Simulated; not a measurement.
# Er2Ge4Si2Li, r2SCAN: a self-consistent calculation at fixed positions

Program: an electronic-structure code (development build), plane waves with its own PAW datasets. The cell is a known structure type with other elements put in, at an estimated volume. It was generated, and needn't be a real material.

## Input

Lengths are in Å, energies in eV and positions fractional. Keys for the starting density, mixing and convergence are left out.

```yaml
crystal:
  lattice:
    - [4.030472, 0.0, 0.0]
    - [2.015236, -10.239686, 0.0]
    - [0.0, 0.0, -4.248414]
  atoms:
    - { symbol: Er, position: [0.16537, 0.66926, 0.0] }
    - { symbol: Er, position: [0.83463, 0.33074, 0.0] }
    - { symbol: Ge, position: [0.05651, 0.88698, 0.5] }
    - { symbol: Ge, position: [0.94349, 0.11302, 0.5] }
    - { symbol: Ge, position: [0.4433, 0.1134, 0.0] }
    - { symbol: Ge, position: [0.5567, 0.8866, 0.0] }
    - { symbol: Si, position: [0.28647, 0.42706, 0.5] }
    - { symbol: Si, position: [0.71353, 0.57294, 0.5] }
    - { symbol: Li, position: [0.0, 0.0, 0.0] }
kpoints:
  mp_grid: { grid: [5, 2, 4], shift: [0.5, 0.0, 0.0] }
magnetization:
  spin_polarized: false
scf:
  occupations: { method: fermi_dirac }
  lower_state_search: standard
hamiltonian:
  pseudopotentials: { kind: paw }
  xc: r2scan
basis:
  ecutwfc: 500
```

## Result

- Free energy: -42890.3185 eV per cell, -4765.5909 eV per atom (its zero depends on the PAW datasets)
- Energy extrapolated to zero smearing: -42889.9389 eV per cell
- Valence electrons: 111
- k-points at the start of the run: 18
- Spin: not polarised

Electrons near each atom are the smooth valence density's integral over a sphere (radii in Å: Er 1.40, Ge 1.40, Si 1.40, Li 1.40). The spheres may overlap, only waves up to 11 Å⁻¹ are summed, and the values aren't ionic charges.

| Atom | Electrons |
|---|---|
| Er 1 | 19.94 |
| Er 2 | 19.94 |
| Ge 3 | 13.02 |
| Ge 4 | 13.02 |
| Ge 5 | 13.08 |
| Ge 6 | 13.08 |
| Si 7 | 3.24 |
| Si 8 | 3.24 |
| Li 9 | 3.92 |

Long-wave Fourier components of the smooth valence density, as its integral over the cell times exp(-iG·r), in electrons:

| h k l | d, Å | Re | Im |
|---|---|---|---|
| 0 1 0 | 10.240 | 16.7 | 0.00 |
| 0 2 0 | 5.120 | -6.97 | 0.00 |
| 0 0 1 | 4.248 | 32.8 | 0.00 |
| 1 0 0 | 3.955 | 18.4 | 0.00 |
| 1 1 0 | 3.955 | 18.4 | 0.00 |
| 0 1 1 | 3.924 | -10.7 | 0.00 |
| 0 1 -1 | 3.924 | -10.7 | 0.00 |
| 1 2 0 | 3.471 | -27.4 | 0.00 |
| 1 -1 0 | 3.471 | -27.4 | 0.00 |
| 0 3 0 | 3.413 | 10.5 | 0.00 |
| 0 2 1 | 3.269 | -15.8 | 0.00 |
| 0 2 -1 | 3.269 | -15.8 | 0.00 |
| 1 0 1 | 2.895 | -18.9 | 0.00 |
| 1 0 -1 | 2.895 | -18.9 | 0.00 |

This state isn't known to be the ground state.
